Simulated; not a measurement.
# BiKS2, PBE: a self-consistent calculation at fixed positions

Program: an electronic-structure code (development build), plane waves with its own PAW datasets. The cell matches entry 1559617 of the Crystallography Open Database, at 1.040 times its volume per atom.

## Input

Lengths are in Å, energies in eV and positions fractional. Keys for the starting density, mixing and convergence are left out.

```yaml
crystal:
  lattice:
    - [2.091799, 3.623096, 0.0]
    - [-2.091799, 3.623096, 0.0]
    - [0.0, -2.415397, 7.461198]
  atoms:
    - { symbol: Bi, position: [0.0, 0.0, 0.0] }
    - { symbol: K, position: [0.5, 0.5, 0.5] }
    - { symbol: S, position: [0.73773, 0.73773, 0.21319] }
    - { symbol: S, position: [0.26227, 0.26227, 0.78681] }
kpoints:
  mp_grid: { grid: [5, 5, 3], shift: [0.5, 0.5, 0.5] }
magnetization:
  spin_polarized: false
scf:
  occupations: { method: fermi_dirac }
  lower_state_search: "off"
hamiltonian:
  pseudopotentials: { kind: paw }
  xc: pbe
basis:
  ecutwfc: 420
```

## Result

- Free energy: -15741.7018 eV per cell, -3935.4254 eV per atom (its zero depends on the PAW datasets)
- Energy extrapolated to zero smearing: -15741.7018 eV per cell
- Valence electrons: 36
- k-points at the start of the run: 24
- Spin: not polarised

Electrons near each atom are the smooth valence density's integral over a sphere (radii in Å: Bi 1.40, K 1.40, S 1.32). The spheres may overlap, only waves up to 11 Å⁻¹ are summed, and the values aren't ionic charges.

| Atom | Electrons |
|---|---|
| Bi 1 | 12.56 |
| K 2 | 7.84 |
| S 3 | 5.24 |
| S 4 | 5.24 |

Long-wave Fourier components of the smooth valence density, as the integral over the cell of the density times exp(-iG·r), in electrons:

| h k l | d, Å | Re | Im |
|---|---|---|---|
| 0 0 1 | 7.461 | 7.69 | 0.00 |
| 0 0 2 | 3.731 | 8.95 | 0.00 |
| 0 1 0 | 3.576 | 2.84 | 0.00 |
| 1 0 0 | 3.576 | 2.84 | 0.00 |
| 1 1 -1 | 3.576 | 2.84 | 0.00 |
| 0 1 -1 | 3.447 | 8.08 | 0.00 |
| 1 0 -1 | 3.447 | 8.08 | 0.00 |
| 1 1 0 | 3.447 | 8.08 | 0.00 |
| 1 1 -2 | 3.041 | 18.3 | 0.00 |
| 0 1 1 | 3.041 | 18.3 | 0.00 |
| 1 0 1 | 3.041 | 18.3 | 0.00 |
| 0 1 -2 | 2.816 | 0.81 | 0.00 |
| 1 0 -2 | 2.816 | 0.81 | 0.00 |
| 1 1 1 | 2.816 | 0.81 | 0.00 |

This state isn't known to be the ground state.
